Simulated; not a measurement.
# Ba2F2Zn2Sb2, r2SCAN: a self-consistent calculation at fixed positions

Program: an electronic-structure code (development build), plane waves with its own PAW datasets. The cell is strained, with displaced atoms. It was generated, and needn't be a real material.

## Input

Lengths are in Å, energies in eV and positions fractional. Keys for the starting density, mixing and convergence are left out.

```yaml
crystal:
  lattice:
    - [4.484357, 0.015008, -0.003123]
    - [0.015008, 4.450003, -0.019928]
    - [-0.006881, -0.043907, 9.9386]
  atoms:
    - { symbol: Ba, position: [0.770073, 0.76518, 0.358992] }
    - { symbol: Ba, position: [0.212394, 0.235836, 0.665435] }
    - { symbol: F, position: [0.285523, 0.737619, 0.475468] }
    - { symbol: F, position: [0.803356, 0.32137, 0.504142] }
    - { symbol: Zn, position: [0.227023, 0.779347, 0.995798] }
    - { symbol: Zn, position: [0.800541, 0.190975, 0.042815] }
    - { symbol: Sb, position: [0.28702, 0.278502, 0.124403] }
    - { symbol: Sb, position: [0.755915, 0.773747, 0.842582] }
kpoints:
  mp_grid: { grid: [4, 4, 2], shift: [0.0, 0.5, 0.0] }
magnetization:
  spin_polarized: false
scf:
  occupations: { method: cold, width: 0.1501 }
  lower_state_search: "off"
hamiltonian:
  pseudopotentials: { kind: paw }
  xc: r2scan
basis:
  ecutwfc: 500
```

## Result

- Free energy: -33206.6556 eV per cell, -4150.8320 eV per atom (its zero depends on the PAW datasets)
- Energy extrapolated to zero smearing: -33206.6603 eV per cell
- Valence electrons: 88
- k-points at the start of the run: 16
- Spin: not polarised

Electrons near each atom are the smooth valence density's integral over a sphere (radii in Å: Ba 1.40, F 0.96, Zn 1.40, Sb 1.40). The spheres may overlap, only waves up to 11 Å⁻¹ are summed, and the values aren't ionic charges.

| Atom | Electrons |
|---|---|
| Ba 1 | 7.36 |
| Ba 2 | 7.34 |
| F 3 | 6.73 |
| F 4 | 6.74 |
| Zn 5 | 11.39 |
| Zn 6 | 11.47 |
| Sb 7 | 13.47 |
| Sb 8 | 13.26 |

Long-wave Fourier components of the smooth valence density, as its integral over the cell times exp(-iG·r), in electrons:

| h k l | d, Å | Re | Im |
|---|---|---|---|
| 0 0 1 | 9.938 | 16.8 | -0.95 |
| 0 0 2 | 4.969 | 22.6 | -3.32 |
| 1 0 0 | 4.484 | 5.11 | -0.15 |
| 0 1 0 | 4.450 | 2.88 | 1.19 |
| 1 0 -1 | 4.090 | 7.87 | -5.08 |
| 1 0 1 | 4.085 | -5.91 | -0.66 |
| 0 1 -1 | 4.075 | 17.1 | -4.00 |
| 0 1 1 | 4.048 | -2.49 | -0.17 |
| 1 0 -2 | 3.331 | 22.5 | -4.68 |
| 0 1 -2 | 3.330 | 33.2 | -2.27 |
| 1 0 2 | 3.327 | -15.3 | -3.89 |
| 0 0 3 | 3.313 | -4.68 | -14.9 |
| 0 1 2 | 3.300 | -31.8 | 0.78 |
| 1 1 0 | 3.169 | 2.07 | 0.40 |

This state isn't known to be the ground state.
